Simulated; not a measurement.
# Ga4Ba, HSE06 with spin-orbit coupling: a self-consistent calculation at fixed positions

Program: an electronic-structure code (development build), plane waves with its own PAW datasets. The cell matches entry 2311014 of the Crystallography Open Database, at 1.003 times its volume per atom.

## Input

Lengths are in Å, energies in eV and positions fractional. Keys for the starting density, mixing and convergence are left out.

```yaml
crystal:
  lattice:
    - [0.0, 4.564727, 0.0]
    - [4.564727, 0.0, 0.0]
    - [2.282363, 2.282363, -5.410603]
  atoms:
    - { symbol: Ga, position: [0.75, 0.25, 0.5] }
    - { symbol: Ga, position: [0.25, 0.75, 0.5] }
    - { symbol: Ga, position: [0.377, 0.377, 0.246] }
    - { symbol: Ga, position: [0.623, 0.623, 0.754] }
    - { symbol: Ba, position: [0.0, 0.0, 0.0] }
kpoints:
  mp_grid: { grid: [3, 3, 2], shift: [0, 0, 0] }
magnetization:
  noncollinear: true
  spin_orbit: true
scf:
  occupations: { method: fermi_dirac }
hamiltonian:
  pseudopotentials: { kind: paw_fr }
  xc: hse06
basis:
  ecutwfc: 420
```

## Result

The hybrid ran on the mesh above. Its free energy and density were then corrected to a 4×4×4 mesh, by adding the change that a PBE run showed between the two meshes.

- Free energy: -21086.5379 eV per cell, -4217.3076 eV per atom (its zero depends on the PAW datasets)
- Valence electrons: 62
- Spin: spinor wavefunctions, with every site's spin moment under 0.01 μB

Electrons near each atom are the smooth valence density's integral over a sphere (radii in Å: Ga 1.40, Ba 1.40). The spheres may overlap, only waves up to 11 Å⁻¹ are summed, and the values aren't ionic charges.

| Atom | Electrons |
|---|---|
| Ga 1 | 11.99 |
| Ga 2 | 11.99 |
| Ga 3 | 12.06 |
| Ga 4 | 12.06 |
| Ba 5 | 7.35 |

Long-wave Fourier components of the smooth valence density, as its integral over the cell times exp(-iG·r), in electrons:

| h k l | d, Å | Re | Im |
|---|---|---|---|
| 0 0 1 | 5.411 | -15.4 | 0.00 |
| 1 0 0 | 4.206 | -9.71 | 0.00 |
| 0 1 0 | 4.206 | -9.71 | 0.00 |
| 0 1 1 | 4.206 | -9.71 | 0.00 |
| 1 0 1 | 4.206 | -9.71 | 0.00 |
| 1 -1 0 | 3.228 | 3.78 | 0.00 |
| 1 1 1 | 3.228 | 3.78 | 0.00 |
| 0 1 2 | 2.830 | 15.0 | 0.00 |
| 0 1 -1 | 2.830 | 15.0 | 0.00 |
| 1 0 2 | 2.830 | 15.0 | 0.00 |
| 1 0 -1 | 2.830 | 15.0 | 0.00 |
| 1 1 0 | 2.772 | 20.7 | 0.00 |
| 1 1 2 | 2.772 | 20.7 | 0.00 |
| 1 -1 1 | 2.772 | 20.7 | 0.00 |

This state isn't known to be the ground state.
